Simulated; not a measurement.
# TiO3Sr, PBE: a self-consistent calculation at fixed positions

Program: an electronic-structure code (development build), plane waves with its own PAW datasets. The cell is a known structure type with other elements put in, at an estimated volume. It was generated, and needn't be a real material.

## Input

Lengths are in Å, energies in eV and positions fractional. Keys for the starting density, mixing and convergence are left out.

```yaml
crystal:
  lattice:
    - [3.880047, 0.0, 0.0]
    - [0.0, 3.880047, 0.0]
    - [0.0, 0.0, 3.880047]
  atoms:
    - { symbol: Ti, position: [0.5, 0.5, 0.5] }
    - { symbol: O, position: [0.5, 0.5, 0.0] }
    - { symbol: O, position: [0.0, 0.5, 0.5] }
    - { symbol: O, position: [0.5, 0.0, 0.5] }
    - { symbol: Sr, position: [0.0, 0.0, 0.0] }
kpoints:
  mp_grid: { grid: [5, 5, 5], shift: [0.5, 0.5, 0.5] }
magnetization:
  spin_polarized: false
scf:
  occupations: { method: fermi_dirac }
  lower_state_search: "off"
hamiltonian:
  pseudopotentials: { kind: paw }
  xc: pbe
basis:
  ecutwfc: 420
```

## Result

- Free energy: -7754.4282 eV per cell, -1550.8856 eV per atom (its zero depends on the PAW datasets)
- Energy extrapolated to zero smearing: -7754.4282 eV per cell
- Valence electrons: 40
- k-points at the start of the run: 10
- Spin: not polarised

Electrons near each atom are the smooth valence density's integral over a sphere (radii in Å: Ti 1.40, O 0.95, Sr 1.40). The spheres may overlap, only waves up to 11 Å⁻¹ are summed, and the values aren't ionic charges.

| Atom | Electrons |
|---|---|
| Ti 1 | 12.20 |
| O 2 | 5.75 |
| O 3 | 5.75 |
| O 4 | 5.75 |
| Sr 5 | 8.08 |

Long-wave Fourier components of the smooth valence density, as its integral over the cell times exp(-iG·r), in electrons:

| h k l | d, Å | Re | Im |
|---|---|---|---|
| 0 0 1 | 3.880 | -7.61 | 0.00 |
| 0 1 0 | 3.880 | -7.61 | 0.00 |
| 1 0 0 | 3.880 | -7.61 | 0.00 |
| 0 1 1 | 2.744 | 6.54 | 0.00 |
| 0 1 -1 | 2.744 | 6.54 | 0.00 |
| 1 0 1 | 2.744 | 6.54 | 0.00 |
| 1 0 -1 | 2.744 | 6.54 | 0.00 |
| 1 1 0 | 2.744 | 6.54 | 0.00 |
| 1 -1 0 | 2.744 | 6.54 | 0.00 |
| 1 1 1 | 2.240 | 8.06 | 0.00 |
| 1 1 -1 | 2.240 | 8.06 | 0.00 |
| 1 -1 1 | 2.240 | 8.06 | 0.00 |
| 1 -1 -1 | 2.240 | 8.06 | 0.00 |
| 0 0 2 | 1.940 | 15.4 | 0.00 |

This state isn't known to be the ground state.
